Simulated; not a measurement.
# YPd2Si2, HSE06: a self-consistent calculation at fixed positions

Program: an electronic-structure code (development build), plane waves with its own PAW datasets. The cell is strained, with displaced atoms. It was generated, and needn't be a real material.

## Input

Lengths are in Å, energies in eV and positions fractional. Keys for the starting density, mixing and convergence are left out.

```yaml
crystal:
  lattice:
    - [-0.054411, 4.006784, -0.040181]
    - [4.18643, -0.054411, 0.017704]
    - [2.04489, 2.024121, -4.776573]
  atoms:
    - { symbol: "Y", position: [0.009719, 0.982473, 0.994834] }
    - { symbol: Pd, position: [0.746944, 0.269105, 0.495806] }
    - { symbol: Pd, position: [0.244651, 0.769531, 0.491693] }
    - { symbol: Si, position: [0.362197, 0.379845, 0.246208] }
    - { symbol: Si, position: [0.638703, 0.614433, 0.735957] }
kpoints:
  mp_grid: { grid: [3, 3, 3], shift: [0, 0, 0] }
magnetization:
  spin_polarized: false
scf:
  occupations: { method: fermi_dirac }
hamiltonian:
  pseudopotentials: { kind: paw }
  xc: hse06
basis:
  ecutwfc: 420
```

## Result

The hybrid ran on the mesh above. Its free energy and density were then corrected to a 5×5×4 mesh, by adding the change that a PBE run showed between the two meshes.

- Free energy: -19078.9036 eV per cell, -3815.7807 eV per atom (its zero depends on the PAW datasets)
- Valence electrons: 55
- k-points at the start of the run: 14
- Spin: not polarised

Electrons near each atom are the smooth valence density's integral over a sphere (radii in Å: Y 1.40, Pd 1.40, Si 1.40). The spheres may overlap, only waves up to 11 Å⁻¹ are summed, and the values aren't ionic charges.

| Atom | Electrons |
|---|---|
| Y 1 | 8.85 |
| Pd 2 | 17.86 |
| Pd 3 | 17.85 |
| Si 4 | 3.93 |
| Si 5 | 4.01 |

Long-wave Fourier components of the smooth valence density, as its integral over the cell times exp(-iG·r), in electrons:

| h k l | d, Å | Re | Im |
|---|---|---|---|
| 0 0 1 | 4.764 | -22.3 | -0.93 |
| 0 1 0 | 3.844 | 3.90 | 0.69 |
| 0 1 1 | 3.820 | 4.50 | 0.75 |
| 1 0 1 | 3.719 | 3.32 | -0.37 |
| 1 0 0 | 3.666 | 4.38 | -0.39 |
| 1 -1 0 | 2.933 | -15.7 | -4.33 |
| 1 1 1 | 2.856 | -15.7 | 1.80 |
| 0 1 -1 | 2.540 | 4.70 | 0.35 |
| 1 -1 1 | 2.521 | 23.7 | 3.16 |
| 0 1 2 | 2.520 | 4.44 | 0.86 |
| 1 0 2 | 2.513 | 5.52 | 0.17 |
| 1 -1 -1 | 2.475 | 23.1 | 1.34 |
| 1 0 -1 | 2.465 | 4.83 | -0.42 |
| 1 1 2 | 2.459 | 23.3 | 0.11 |

This state isn't known to be the ground state.
